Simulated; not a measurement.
# Se2TbTl, r2SCAN: a self-consistent calculation at fixed positions

Program: an electronic-structure code (development build), plane waves with its own PAW datasets. The cell is a crystal's, with a point defect. It was generated, and needn't be a real material.

## Input

Lengths are in Å, energies in eV and positions fractional. Keys for the starting density, mixing and convergence are left out.

```yaml
crystal:
  lattice:
    - [2.182923, 3.764018, 0.056136]
    - [-1.942562, 3.625245, -0.045457]
    - [0.109526, -2.451579, 7.817366]
  atoms:
    - { symbol: Se, position: [0.203697, 0.24489, 0.689499] }
    - { symbol: Se, position: [0.771972, 0.729537, 0.303166] }
    - { symbol: Tb, position: [0.478999, 0.481376, 0.503853] }
    - { symbol: Tl, position: [0.001348, 0.979436, 0.999493] }
kpoints:
  mp_grid: { grid: [5, 5, 3], shift: [0.0, 0.5, 0.5] }
magnetization:
  spin_polarized: false
scf:
  occupations: { method: fermi_dirac }
  lower_state_search: standard
hamiltonian:
  pseudopotentials: { kind: paw }
  xc: r2scan
basis:
  ecutwfc: 500
```

## Result

- Free energy: -32372.1978 eV per cell, -8093.0494 eV per atom (its zero depends on the PAW datasets)
- Energy extrapolated to zero smearing: -32372.1844 eV per cell
- Valence electrons: 64
- k-points at the start of the run: 38
- Spin: not polarised

Electrons near each atom are the smooth valence density's integral over a sphere (radii in Å: Se 1.40, Tb 1.40, Tl 1.40). The spheres may overlap, only waves up to 11 Å⁻¹ are summed, and the values aren't ionic charges.

| Atom | Electrons |
|---|---|
| Se 1 | 15.14 |
| Se 2 | 15.10 |
| Tb 3 | 16.73 |
| Tl 4 | 11.14 |

Long-wave Fourier components of the smooth valence density, as the integral over the cell of the density times exp(-iG·r), in electrons:

| h k l | d, Å | Re | Im |
|---|---|---|---|
| 0 0 1 | 7.814 | -16.2 | 0.20 |
| 0 0 2 | 3.907 | 3.19 | -1.49 |
| 1 0 0 | 3.679 | 0.48 | -1.41 |
| 1 1 -1 | 3.643 | 0.21 | -1.94 |
| 1 1 0 | 3.519 | -3.03 | 0.44 |
| 1 0 -1 | 3.484 | -3.08 | 0.64 |
| 0 1 0 | 3.438 | -5.87 | -0.56 |
| 0 1 -1 | 3.389 | -1.46 | 1.51 |
| 1 0 1 | 3.192 | 38.5 | 3.17 |
| 1 1 -2 | 3.121 | 37.6 | 6.42 |
| 0 1 1 | 2.950 | 38.6 | 4.08 |
| 1 1 1 | 2.900 | 6.21 | 0.22 |
| 0 1 -2 | 2.860 | 10.2 | -0.54 |
| 1 0 -2 | 2.844 | 5.77 | -1.79 |

This state isn't known to be the ground state. Spin polarisation was switched off, and a magnetic state may lie much lower.
